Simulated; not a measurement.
# DyC4N4, r2SCAN: a self-consistent calculation at fixed positions

Program: an electronic-structure code (development build), plane waves with its own PAW datasets. The system is an isolated atom, molecule or cluster in a periodic box.

## Input

Lengths are in Å, energies in eV and positions fractional. Keys for the starting density, mixing and convergence are left out.

```yaml
crystal:
  lattice:
    - [16.711854, 0.0, 0.0]
    - [0.0, 16.183979, 0.0]
    - [0.0, 0.0, 15.975338]
  atoms:
    - { symbol: Dy, position: [0.508689191, 0.439692476, 0.567446573] }
    - { symbol: C, position: [0.376012067, 0.39812464, 0.634709254] }
    - { symbol: "N", position: [0.319875535, 0.37936477, 0.665377146] }
    - { symbol: C, position: [0.535053754, 0.604197159, 0.587694565] }
    - { symbol: "N", position: [0.546868803, 0.669691049, 0.5943702] }
    - { symbol: C, position: [0.502868023, 0.410633811, 0.406605427] }
    - { symbol: "N", position: [0.501930978, 0.399096064, 0.334622854] }
    - { symbol: C, position: [0.627089355, 0.360861455, 0.631947179] }
    - { symbol: "N", position: [0.680124465, 0.330308951, 0.660829437] }
kpoints:
  mp_grid: { grid: [1, 1, 1], shift: [0.0, 0.0, 0.0] }
magnetization:
  spin_polarized: false
scf:
  occupations: { method: fermi_dirac, width: 0.0137 }
  lower_state_search: standard
hamiltonian:
  pseudopotentials: { kind: paw }
  xc: r2scan
basis:
  ecutwfc: 500
```

## Result

- Free energy: -13149.9036 eV per cell, -1461.1004 eV per atom (its zero depends on the PAW datasets)
- Energy extrapolated to zero smearing: -13149.9028 eV per cell
- Valence electrons: 56
- k-points at the start of the run: 1
- Spin: not polarised

Electrons near each atom are the smooth valence density's integral over a sphere (radii in Å: Dy 1.40, C 1.06, N 1.02). The spheres may overlap, only waves up to 11 Å⁻¹ are summed, and the values aren't ionic charges.

| Atom | Electrons |
|---|---|
| Dy 1 | 17.47 |
| C 2 | 4.80 |
| N 3 | 5.34 |
| C 4 | 4.84 |
| N 5 | 5.40 |
| C 6 | 4.52 |
| N 7 | 5.17 |
| C 8 | 4.73 |
| N 9 | 5.30 |

Long-wave Fourier components of the smooth valence density, as its integral over the cell times exp(-iG·r), in electrons:

| h k l | d, Å | Re | Im |
|---|---|---|---|
| 1 0 0 | 16.712 | -46.5 | 3.56 |
| 0 1 0 | 16.184 | -42.3 | -18.6 |
| 0 0 1 | 15.975 | -41.1 | 20.6 |
| 1 1 0 | 11.626 | 36.3 | 11.5 |
| 1 -1 0 | 11.626 | 36.3 | -13.3 |
| 1 0 1 | 11.548 | 34.1 | -16.5 |
| 1 0 -1 | 11.548 | 37.1 | 10.3 |
| 0 1 1 | 11.369 | 37.8 | -2.65 |
| 0 1 -1 | 11.369 | 25.8 | 25.4 |
| 1 1 1 | 9.400 | -29.4 | 2.94 |
| 1 1 -1 | 9.400 | -26.7 | -16.4 |
| 1 -1 1 | 9.400 | -27.7 | 18.7 |
| 1 -1 -1 | 9.400 | -29.3 | -0.05 |
| 2 0 0 | 8.356 | 27.5 | -6.52 |

This state isn't known to be the ground state.
